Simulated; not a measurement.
# CsCuF3, LDA: a self-consistent calculation at fixed positions

Program: an electronic-structure code (development build), plane waves with its own PAW datasets. The cell is a known structure type with other elements put in, then strained and with its atoms displaced. It was generated, and needn't be a real material.

## Input

Lengths are in Å, energies in eV and positions fractional. Keys for the starting density, mixing and convergence are left out.

```yaml
crystal:
  lattice:
    - [4.411849, 0.006948, 0.001354]
    - [0.006948, 4.410308, 0.013563]
    - [0.001354, 0.013563, 4.422946]
  atoms:
    - { symbol: Cs, position: [0.992773, 0.986933, 0.993813] }
    - { symbol: Cu, position: [0.50505, 0.491979, 0.506544] }
    - { symbol: F, position: [0.001131, 0.502842, 0.499322] }
    - { symbol: F, position: [0.503683, 0.001662, 0.499276] }
    - { symbol: F, position: [0.499045, 0.496082, 0.994317] }
kpoints:
  mp_grid: { grid: [4, 4, 4], shift: [0.0, 0.5, 0.5] }
magnetization:
  spin_polarized: true
  magnetic_field: -134.68
scf:
  occupations: { method: fermi_dirac }
hamiltonian:
  pseudopotentials: { kind: paw }
  xc: lda
basis:
  ecutwfc: 420
```

## Result

- Free energy: -14442.9277 eV per cell, -2888.5855 eV per atom (its zero depends on the PAW datasets)
- Energy extrapolated to zero smearing: -14442.8901 eV per cell
- Valence electrons: 49
- k-points at the start of the run: 32
- Spin: collinear
- Total spin moment of the cell: about -0.4 μB

Electrons near each atom are the smooth valence density's integral over a sphere (radii in Å: Cs 1.40, Cu 1.40, F 0.96). The spheres may overlap, only waves up to 11 Å⁻¹ are summed, and the values aren't ionic charges. The spin moments are the program's own, from other spheres that don't overlap.

| Atom | Electrons | Spin moment, μB |
|---|---|---|
| Cs 1 | 6.68 | 0.00 |
| Cu 2 | 17.98 | -0.30 |
| F 3 | 6.60 | -0.04 |
| F 4 | 6.60 | -0.04 |
| F 5 | 6.60 | -0.04 |

Long-wave Fourier components of the smooth valence density, as its integral over the cell times exp(-iG·r), in electrons:

| h k l | d, Å | Re | Im |
|---|---|---|---|
| 0 0 1 | 4.423 | -17.4 | 1.05 |
| 1 0 0 | 4.412 | -17.4 | 0.82 |
| 0 1 0 | 4.410 | -17.4 | -0.51 |
| 0 1 1 | 3.133 | 12.3 | 0.14 |
| 1 0 1 | 3.124 | 12.2 | -1.12 |
| 1 1 0 | 3.124 | 12.2 | 1.18 |
| 1 0 -1 | 3.123 | 12.2 | 0.24 |
| 1 -1 0 | 3.114 | 12.2 | -1.41 |
| 0 1 -1 | 3.113 | 12.2 | 1.50 |
| 1 1 1 | 2.557 | 3.44 | 0.71 |
| 1 -1 -1 | 2.551 | 3.45 | 0.08 |
| 1 1 -1 | 2.546 | 3.44 | -0.98 |
| 1 -1 1 | 2.542 | 3.52 | 1.77 |
| 0 0 2 | 2.211 | 26.4 | -0.53 |

This state isn't known to be the ground state.
